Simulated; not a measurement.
# Cu2Sb2O7Hg, PBE +U: a self-consistent calculation at fixed positions

Program: an electronic-structure code (development build), plane waves with its own PAW datasets. The cell is a crystal's, with a point defect. It was generated, and needn't be a real material.

## Input

Lengths are in Å, energies in eV and positions fractional. Keys for the starting density, mixing and convergence are left out.

```yaml
crystal:
  lattice:
    - [3.884981, 4.5621, 0.017731]
    - [3.873832, -4.552539, 0.043766]
    - [1.797654, 0.016628, -5.002376]
  atoms:
    - { symbol: Cu, position: [0.314509, 0.695853, 0.503058], spin: 1.0 }
    - { symbol: Cu, position: [0.671962, 0.334708, 0.518309], spin: 1.0 }
    - { symbol: Sb, position: [0.204831, 0.199851, 0.104134], spin: 0.0 }
    - { symbol: Sb, position: [0.806149, 0.81023, 0.895358], spin: 0.0 }
    - { symbol: O, position: [0.004596, 0.017504, 0.991421], spin: 0.0 }
    - { symbol: O, position: [0.370184, 0.376038, 0.756416], spin: 0.0 }
    - { symbol: O, position: [0.560213, 0.602626, 0.215274], spin: 0.0 }
    - { symbol: O, position: [0.395498, 0.058684, 0.323772], spin: 0.0 }
    - { symbol: O, position: [0.931582, 0.604684, 0.694043], spin: 0.0 }
    - { symbol: O, position: [0.606335, 0.950308, 0.674862], spin: 0.0 }
    - { symbol: O, position: [0.062403, 0.368028, 0.320109], spin: 0.0 }
    - { symbol: Hg, position: [0.748771, 0.334565, 0.991405], spin: 0.0 }
kpoints:
  mp_grid: { grid: [3, 3, 4], shift: [0.0, 0.5, 0.5] }
magnetization:
  spin_polarized: true
scf:
  occupations: { method: gaussian, width: 0.0317 }
hamiltonian:
  pseudopotentials: { kind: paw }
  xc: pbe
  hubbard:
    projectors: all-electron-ortho-atomic
    sites: [{ species: Cu, l: d, u_eff: 3.69 }]
basis:
  ecutwfc: 420
```

## Result

- Free energy: -43990.7737 eV per cell, -3665.8978 eV per atom (its zero depends on the PAW datasets)
- Energy extrapolated to zero smearing: -43990.7733 eV per cell
- Valence electrons: 130
- k-points at the start of the run: 18
- Spin: collinear
- Total spin moment of the cell: about 0.2 μB

Electrons near each atom are the smooth valence density's integral over a sphere (radii in Å: Cu 1.40, Sb 1.40, O 0.95, Hg 1.40). The spheres may overlap, only waves up to 11 Å⁻¹ are summed, and the values aren't ionic charges. The spin moments are the program's own, from other spheres that don't overlap.

| Atom | Electrons | Spin moment, μB |
|---|---|---|
| Cu 1 | 18.25 | 0.14 |
| Cu 2 | 18.40 | 0.04 |
| Sb 3 | 14.31 | 0.00 |
| Sb 4 | 13.88 | 0.00 |
| O 5 | 5.97 | 0.00 |
| O 6 | 5.67 | 0.02 |
| O 7 | 5.58 | 0.02 |
| O 8 | 5.57 | 0.02 |
| O 9 | 5.70 | 0.00 |
| O 10 | 5.52 | 0.01 |
| O 11 | 5.63 | 0.00 |
| Hg 12 | 18.77 | 0.00 |

Long-wave Fourier components of the smooth valence density, as its integral over the cell times exp(-iG·r), in electrons:

| h k l | d, Å | Re | Im |
|---|---|---|---|
| 1 0 0 | 5.710 | -9.70 | 14.3 |
| 0 1 0 | 5.707 | -15.6 | -15.9 |
| 0 0 1 | 5.016 | -1.21 | 3.78 |
| 1 -1 0 | 4.557 | -6.40 | -8.79 |
| 1 0 1 | 4.379 | 4.65 | 17.1 |
| 0 1 1 | 4.357 | 1.01 | -15.4 |
| 1 1 0 | 3.661 | 16.5 | -8.46 |
| 1 1 1 | 3.573 | -39.5 | -5.08 |
| 1 -1 1 | 3.383 | 35.4 | -6.09 |
| 0 1 -1 | 3.367 | 24.9 | -11.6 |
| 1 -1 -1 | 3.364 | 28.9 | -2.29 |
| 1 0 -1 | 3.358 | 37.7 | 13.3 |
| 2 0 0 | 2.855 | -28.2 | 0.49 |
| 0 2 0 | 2.854 | -24.0 | 13.7 |

This state isn't known to be the ground state.
